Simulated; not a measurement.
# Ag2Ba2Ge2, PBE: a self-consistent calculation at fixed positions

Program: an electronic-structure code (development build), plane waves with its own PAW datasets. The cell is a known structure type with other elements put in, at an estimated volume. It was generated, and needn't be a real material.

## Input

Lengths are in Å, energies in eV and positions fractional. Keys for the starting density, mixing and convergence are left out.

```yaml
crystal:
  lattice:
    - [4.710131, 0.0, 0.0]
    - [0.0, 4.710131, 0.0]
    - [0.0, 0.0, 8.289831]
  atoms:
    - { symbol: Ag, position: [0.0, 0.0, 0.0] }
    - { symbol: Ag, position: [0.5, 0.5, 0.0] }
    - { symbol: Ba, position: [0.5, 0.0, 0.668] }
    - { symbol: Ba, position: [0.0, 0.5, 0.332] }
    - { symbol: Ge, position: [0.5, 0.0, 0.1905] }
    - { symbol: Ge, position: [0.0, 0.5, 0.8095] }
kpoints:
  mp_grid: { grid: [4, 4, 2], shift: [0.0, 0.0, 0.0] }
magnetization:
  spin_polarized: false
scf:
  occupations: { method: fermi_dirac }
  lower_state_search: "off"
hamiltonian:
  pseudopotentials: { kind: paw }
  xc: pbe
basis:
  ecutwfc: 420
```

## Result

- Free energy: -35672.0816 eV per cell, -5945.3469 eV per atom (its zero depends on the PAW datasets)
- Energy extrapolated to zero smearing: -35671.9906 eV per cell
- Valence electrons: 86
- k-points at the start of the run: 12
- Spin: not polarised

Electrons near each atom are the smooth valence density's integral over a sphere (radii in Å: Ag 1.40, Ba 1.40, Ge 1.40). The spheres may overlap, only waves up to 11 Å⁻¹ are summed, and the values aren't ionic charges.

| Atom | Electrons |
|---|---|
| Ag 1 | 17.95 |
| Ag 2 | 17.95 |
| Ba 3 | 7.34 |
| Ba 4 | 7.34 |
| Ge 5 | 12.72 |
| Ge 6 | 12.72 |

Long-wave Fourier components of the smooth valence density, as its integral over the cell times exp(-iG·r), in electrons:

| h k l | d, Å | Re | Im |
|---|---|---|---|
| 0 0 1 | 8.290 | 37.3 | 0.00 |
| 0 0 2 | 4.145 | 7.87 | 0.00 |
| 0 1 1 | 4.095 | 0.00 | -11.8 |
| 0 1 -1 | 4.095 | 0.00 | 11.8 |
| 1 0 1 | 4.095 | 0.00 | 11.8 |
| 1 0 -1 | 4.095 | 0.00 | -11.8 |
| 1 1 0 | 3.331 | -1.50 | 0.00 |
| 1 -1 0 | 3.331 | -1.50 | 0.00 |
| 0 1 2 | 3.112 | 0.00 | -19.5 |
| 0 1 -2 | 3.112 | 0.00 | 19.5 |
| 1 0 2 | 3.112 | 0.00 | 19.5 |
| 1 0 -2 | 3.112 | 0.00 | -19.5 |
| 1 1 1 | 3.091 | 22.3 | 0.00 |
| 1 1 -1 | 3.091 | 22.3 | 0.00 |

This state isn't known to be the ground state.
